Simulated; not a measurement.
# Bi2SeBrO4, Hartree-Fock: a self-consistent calculation at fixed positions

Program: an electronic-structure code (development build), plane waves with its own PAW datasets. The cell is a known structure type with other elements put in, then strained and with its atoms displaced. It was generated, and needn't be a real material.

## Input

Lengths are in Å, energies in eV and positions fractional. Keys for the starting density, mixing and convergence are left out.

```yaml
crystal:
  lattice:
    - [3.888404, -0.024252, 0.084612]
    - [-0.024252, 3.885443, 0.068489]
    - [0.198364, 0.160563, 9.235968]
  atoms:
    - { symbol: Bi, position: [0.519164, 0.476461, 0.734755] }
    - { symbol: Bi, position: [0.480984, 0.51595, 0.261807] }
    - { symbol: Se, position: [0.952706, 0.025751, 0.015534] }
    - { symbol: Br, position: [0.020751, 0.049582, 0.494995] }
    - { symbol: O, position: [0.529437, 0.013474, 0.824717] }
    - { symbol: O, position: [0.97222, 0.509279, 0.867213] }
    - { symbol: O, position: [0.509724, 0.994872, 0.166643] }
    - { symbol: O, position: [0.984414, 0.468061, 0.149981] }
kpoints:
  mp_grid: { grid: [3, 3, 1], shift: [0, 0, 0] }
magnetization:
  spin_polarized: false
scf:
  occupations: { method: methfessel_paxton, width: 0.1368 }
hamiltonian:
  pseudopotentials: { kind: paw }
  xc: hf
basis:
  ecutwfc: 420
```

## Result

The hybrid ran on the mesh above. Its free energy and density were then corrected to a 5×5×2 mesh, by adding the change that a PBE run showed between the two meshes.

- Free energy: -34919.6933 eV per cell, -4364.9617 eV per atom (its zero depends on the PAW datasets)
- Valence electrons: 77
- k-points at the start of the run: 5
- Spin: not polarised

Electrons near each atom are the smooth valence density's integral over a sphere (radii in Å: Bi 1.40, Se 1.40, Br 1.40, O 0.95). The spheres may overlap, only waves up to 11 Å⁻¹ are summed, and the values aren't ionic charges.

| Atom | Electrons |
|---|---|
| Bi 1 | 12.74 |
| Bi 2 | 12.71 |
| Se 3 | 14.25 |
| Br 4 | 6.18 |
| O 5 | 5.84 |
| O 6 | 5.71 |
| O 7 | 5.83 |
| O 8 | 5.80 |

Long-wave Fourier components of the smooth valence density, as its integral over the cell times exp(-iG·r), in electrons:

| h k l | d, Å | Re | Im |
|---|---|---|---|
| 0 0 1 | 9.225 | 19.2 | -1.85 |
| 0 0 2 | 4.613 | -11.8 | -2.62 |
| 1 0 0 | 3.885 | -3.67 | 5.60 |
| 0 1 0 | 3.883 | -3.00 | -4.67 |
| 1 0 1 | 3.638 | 7.69 | 3.60 |
| 0 1 1 | 3.625 | 9.51 | -1.83 |
| 0 1 -1 | 3.535 | 6.64 | -0.39 |
| 1 0 -1 | 3.526 | 13.0 | 6.91 |
| 0 0 3 | 3.075 | -5.88 | -2.65 |
| 1 0 2 | 3.038 | 31.5 | 0.79 |
| 0 1 2 | 3.024 | 24.1 | -3.82 |
| 0 1 -2 | 2.920 | 25.6 | 0.33 |
| 1 0 -2 | 2.910 | 30.2 | 2.69 |
| 1 -1 0 | 2.766 | 7.98 | 4.83 |

This state isn't known to be the ground state.
